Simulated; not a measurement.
# Fe2Cl4, r2SCAN with spin-orbit coupling: a self-consistent calculation at fixed positions

Program: an electronic-structure code (development build), plane waves with its own PAW datasets. The cell is a known structure type with other elements put in, at an estimated volume. It was generated, and needn't be a real material.

## Input

Lengths are in Å, energies in eV and positions fractional. Keys for the starting density, mixing and convergence are left out.

```yaml
crystal:
  lattice:
    - [6.638785, 0.0, 0.0]
    - [0.0, 5.973001, 0.0]
    - [0.0, 0.0, 3.489348]
  atoms:
    - { symbol: Fe, position: [0.0, 0.0, 0.0], spin: 4, spin_axis: [0.0, 0.0, 1.0] }
    - { symbol: Fe, position: [0.5, 0.5, 0.5], spin: -4, spin_axis: [0.0, 0.0, 1.0] }
    - { symbol: Cl, position: [0.359, 0.27, 0.0] }
    - { symbol: Cl, position: [0.641, 0.73, 0.0] }
    - { symbol: Cl, position: [0.859, 0.23, 0.5] }
    - { symbol: Cl, position: [0.141, 0.77, 0.5] }
kpoints:
  mp_grid: { grid: [3, 3, 5], shift: [0.0, 0.5, 0.0] }
magnetization:
  noncollinear: true
  spin_orbit: true
scf:
  occupations: { method: fermi_dirac }
hamiltonian:
  pseudopotentials: { kind: paw_fr }
  xc: r2scan
basis:
  ecutwfc: 500
```

## Result

- Free energy: -13308.0665 eV per cell, -2218.0111 eV per atom (its zero depends on the PAW datasets)
- Energy extrapolated to zero smearing: -13308.0478 eV per cell
- Valence electrons: 60
- k-points at the start of the run: 12
- Spin: spinor wavefunctions
- Total spin moment of the cell: about (0.0, 0.0, 0.0) μB

Electrons near each atom are the smooth valence density's integral over a sphere (radii in Å: Fe 1.40, Cl 1.28). The spheres may overlap, only waves up to 11 Å⁻¹ are summed, and the values aren't ionic charges. The spin moments are the program's own, under a smooth weight round each atom that overlaps its neighbours', so an atom can show some of a neighbour's spin and they needn't add up to the total.

| Atom | Electrons | Spin moment (x, y, z), μB |
|---|---|---|
| Fe 1 | 15.01 | 0.00, 0.00, 3.41 |
| Fe 2 | 15.01 | 0.00, 0.00, -3.41 |
| Cl 3 | 6.26 | 0.00, 0.00, -0.10 |
| Cl 4 | 6.26 | 0.00, 0.00, -0.10 |
| Cl 5 | 6.26 | 0.00, 0.00, 0.10 |
| Cl 6 | 6.26 | 0.00, 0.00, 0.10 |

Long-wave Fourier components of the smooth valence density, as the integral over the cell of the density times exp(-iG·r), in electrons:

| h k l | d, Å | Re | Im |
|---|---|---|---|
| 1 1 0 | 4.440 | 28.1 | 0.00 |
| 1 -1 0 | 4.440 | 28.1 | 0.00 |
| 2 0 0 | 3.319 | 20.7 | 0.00 |
| 1 0 1 | 3.089 | 13.5 | 0.00 |
| 1 0 -1 | 3.089 | 13.5 | 0.00 |
| 0 1 1 | 3.013 | 20.7 | 0.00 |
| 0 1 -1 | 3.013 | 20.7 | 0.00 |
| 0 2 0 | 2.986 | 9.20 | 0.00 |
| 2 1 0 | 2.901 | 12.9 | 0.00 |
| 2 -1 0 | 2.901 | -12.9 | 0.00 |
| 1 1 1 | 2.744 | -9.37 | 0.00 |
| 1 1 -1 | 2.744 | -9.37 | 0.00 |
| 1 -1 1 | 2.744 | 9.37 | 0.00 |
| 1 -1 -1 | 2.744 | 9.37 | 0.00 |

This state isn't known to be the ground state.
